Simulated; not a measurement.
# P4Cu2Y2, a composed functional: a self-consistent calculation at fixed positions

Program: an electronic-structure code (development build), plane waves with its own PAW datasets. The cell is strained, with displaced atoms. It was generated, and needn't be a real material.

## Input

Lengths are in Å, energies in eV and positions fractional. Keys for the starting density, mixing and convergence are left out.

```yaml
crystal:
  lattice:
    - [2.6816, 2.686978, 0.023436]
    - [2.689289, -2.694585, 0.035792]
    - [-0.108534, 0.0224, -9.907018]
  atoms:
    - { symbol: P, position: [0.254918, 0.250695, 0.00012] }
    - { symbol: P, position: [0.748434, 0.759052, 0.004456] }
    - { symbol: Cu, position: [0.23044, 0.238877, 0.506734] }
    - { symbol: Cu, position: [0.760099, 0.792218, 0.508925] }
    - { symbol: "Y", position: [0.242481, 0.763357, 0.763814] }
    - { symbol: "Y", position: [0.729811, 0.24021, 0.241163] }
    - { symbol: P, position: [0.260948, 0.763514, 0.334097] }
    - { symbol: P, position: [0.765789, 0.248888, 0.657534] }
kpoints:
  mp_grid: { grid: [5, 5, 2], shift: [0.5, 0.5, 0.5] }
magnetization:
  spin_polarized: false
scf:
  occupations: { method: methfessel_paxton, width: 0.0163 }
  lower_state_search: "off"
hamiltonian:
  pseudopotentials: { kind: paw }
  xc: { exchange: rpbe, correlation: lyp }
basis:
  ecutwfc: 420
```

## Result

- Free energy: -24015.0600 eV per cell, -3001.8825 eV per atom (its zero depends on the PAW datasets)
- Energy extrapolated to zero smearing: -24015.0599 eV per cell
- Valence electrons: 80
- k-points at the start of the run: 25
- Spin: not polarised

Electrons near each atom are the smooth valence density's integral over a sphere (radii in Å: P 1.39, Cu 1.40, Y 1.40). The spheres may overlap, only waves up to 11 Å⁻¹ are summed, and the values aren't ionic charges.

| Atom | Electrons |
|---|---|
| P 1 | 4.37 |
| P 2 | 4.36 |
| Cu 3 | 18.75 |
| Cu 4 | 18.77 |
| Y 5 | 8.91 |
| Y 6 | 8.92 |
| P 7 | 4.71 |
| P 8 | 4.83 |

Long-wave Fourier components of the smooth valence density, as its integral over the cell times exp(-iG·r), in electrons:

| h k l | d, Å | Re | Im |
|---|---|---|---|
| 0 0 1 | 9.905 | -31.1 | 1.53 |
| 0 0 2 | 4.953 | 21.8 | -3.22 |
| 0 1 0 | 3.807 | 6.70 | -0.55 |
| 1 0 0 | 3.796 | 2.42 | 0.03 |
| 0 1 -1 | 3.576 | 3.17 | 0.59 |
| 1 0 -1 | 3.559 | -11.1 | -2.00 |
| 0 1 1 | 3.531 | -13.3 | 1.04 |
| 1 0 1 | 3.530 | 4.86 | 1.24 |
| 0 0 3 | 3.302 | -23.9 | 4.80 |
| 0 1 -2 | 3.046 | 8.54 | -0.28 |
| 1 0 -2 | 3.031 | -2.30 | 0.63 |
| 1 0 2 | 2.995 | 8.28 | -0.24 |
| 0 1 2 | 2.991 | -0.19 | -0.98 |
| 1 -1 0 | 2.691 | 18.3 | 2.82 |

This state isn't known to be the ground state.
